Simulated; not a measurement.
# FeF6Rb2Dy, PBE: a self-consistent calculation at fixed positions

Program: an electronic-structure code (development build), plane waves with its own PAW datasets. The cell is a known structure type with other elements put in, then strained and with its atoms displaced. It was generated, and needn't be a real material.

## Input

Lengths are in Å, energies in eV and positions fractional. Keys for the starting density, mixing and convergence are left out.

```yaml
crystal:
  lattice:
    - [-0.072338, 4.076912, 4.291681]
    - [4.312554, -0.053684, 4.273026]
    - [4.364995, 4.110699, -0.106125]
  atoms:
    - { symbol: Fe, position: [0.99665, 0.998505, 0.998898] }
    - { symbol: F, position: [0.782981, 0.243368, 0.228957] }
    - { symbol: F, position: [0.198035, 0.79243, 0.227012] }
    - { symbol: F, position: [0.2291, 0.757741, 0.774775] }
    - { symbol: F, position: [0.77113, 0.223254, 0.745023] }
    - { symbol: F, position: [0.191317, 0.254439, 0.758043] }
    - { symbol: F, position: [0.776735, 0.785603, 0.223345] }
    - { symbol: Rb, position: [0.260836, 0.277845, 0.243384] }
    - { symbol: Rb, position: [0.77181, 0.742738, 0.733558] }
    - { symbol: Dy, position: [0.482929, 0.519512, 0.488584] }
kpoints:
  mp_grid: { grid: [4, 4, 4], shift: [0.0, 0.5, 0.5] }
magnetization:
  spin_polarized: false
scf:
  occupations: { method: fermi_dirac }
  lower_state_search: "off"
hamiltonian:
  pseudopotentials: { kind: paw }
  xc: pbe
basis:
  ecutwfc: 420
```

## Result

- Free energy: -26476.3120 eV per cell, -2647.6312 eV per atom (its zero depends on the PAW datasets)
- Energy extrapolated to zero smearing: -26475.8802 eV per cell
- Valence electrons: 96
- k-points at the start of the run: 32
- Spin: not polarised

Electrons near each atom are the smooth valence density's integral over a sphere (radii in Å: Fe 1.40, F 0.96, Rb 1.40, Dy 1.40). The spheres may overlap, only waves up to 11 Å⁻¹ are summed, and the values aren't ionic charges.

| Atom | Electrons |
|---|---|
| Fe 1 | 16.62 |
| F 2 | 6.70 |
| F 3 | 6.80 |
| F 4 | 6.72 |
| F 5 | 6.73 |
| F 6 | 6.72 |
| F 7 | 6.74 |
| Rb 8 | 7.48 |
| Rb 9 | 7.49 |
| Dy 10 | 18.03 |

Long-wave Fourier components of the smooth valence density, as its integral over the cell times exp(-iG·r), in electrons:

| h k l | d, Å | Re | Im |
|---|---|---|---|
| 0 0 1 | 5.005 | 1.12 | -0.95 |
| 1 0 0 | 4.951 | 6.61 | -0.92 |
| 0 1 0 | 4.930 | 0.83 | 1.87 |
| 1 1 1 | 4.845 | 3.32 | -0.32 |
| 0 1 1 | 4.373 | 29.8 | -0.84 |
| 1 1 0 | 4.333 | 30.6 | 2.53 |
| 1 0 1 | 4.120 | 29.5 | 2.57 |
| 1 0 -1 | 3.123 | 23.3 | -0.95 |
| 1 2 1 | 3.035 | 22.0 | 0.92 |
| 0 1 -1 | 3.017 | 22.2 | -0.08 |
| 1 -1 0 | 3.007 | 22.1 | 4.13 |
| 1 1 2 | 2.991 | 21.7 | 1.25 |
| 2 1 1 | 2.955 | 23.0 | -3.53 |
| 0 1 2 | 2.642 | -3.08 | 0.03 |

This state isn't known to be the ground state.
